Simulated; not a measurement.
# CsS2, r2SCAN: a self-consistent calculation at fixed positions

Program: an electronic-structure code (development build), plane waves with its own PAW datasets. The cell is a crystal's, with a point defect. It was generated, and needn't be a real material.

## Input

Lengths are in Å, energies in eV and positions fractional. Keys for the starting density, mixing and convergence are left out.

```yaml
crystal:
  lattice:
    - [2.034291, 3.501739, -0.045266]
    - [-2.018676, 3.492723, 0.006697]
    - [-2.125019, 1.117891, 7.997259]
  atoms:
    - { symbol: Cs, position: [0.053292, 0.877538, 0.039455] }
    - { symbol: S, position: [0.177002, 0.604201, 0.656583] }
    - { symbol: S, position: [0.787117, 0.422054, 0.323739] }
kpoints:
  mp_grid: { grid: [5, 5, 3], shift: [0.5, 0.5, 0.0] }
magnetization:
  spin_polarized: false
scf:
  occupations: { method: fermi_dirac, width: 0.1495 }
  lower_state_search: "off"
hamiltonian:
  pseudopotentials: { kind: paw }
  xc: r2scan
basis:
  ecutwfc: 500
```

## Result

- Free energy: -7495.1894 eV per cell, -2498.3965 eV per atom (its zero depends on the PAW datasets)
- Energy extrapolated to zero smearing: -7494.9342 eV per cell
- Valence electrons: 21
- k-points at the start of the run: 38
- Spin: not polarised

Electrons near each atom are the smooth valence density's integral over a sphere (radii in Å: Cs 1.40, S 1.32). The spheres may overlap, only waves up to 11 Å⁻¹ are summed, and the values aren't ionic charges.

| Atom | Electrons |
|---|---|
| Cs 1 | 6.70 |
| S 2 | 4.76 |
| S 3 | 4.91 |

Long-wave Fourier components of the smooth valence density, as its integral over the cell times exp(-iG·r), in electrons:

| h k l | d, Å | Re | Im |
|---|---|---|---|
| 0 0 1 | 7.975 | 1.69 | -2.18 |
| 0 0 2 | 3.988 | 0.23 | -2.59 |
| 0 1 1 | 3.471 | 3.02 | 1.99 |
| 1 1 0 | 3.466 | 4.89 | 1.60 |
| 1 0 0 | 3.462 | 5.72 | -0.96 |
| 1 0 -1 | 3.396 | -2.24 | -0.64 |
| 1 1 1 | 3.347 | -2.11 | 0.17 |
| 0 1 0 | 3.344 | -2.45 | 2.93 |
| 0 1 2 | 3.043 | 7.54 | 1.04 |
| 1 1 -1 | 3.033 | 6.23 | 1.81 |
| 1 0 1 | 2.993 | 5.79 | -1.07 |
| 1 0 -2 | 2.869 | 5.52 | 0.33 |
| 1 1 2 | 2.809 | 5.65 | 0.39 |
| 0 1 -1 | 2.803 | 5.22 | 1.56 |

This state isn't known to be the ground state.
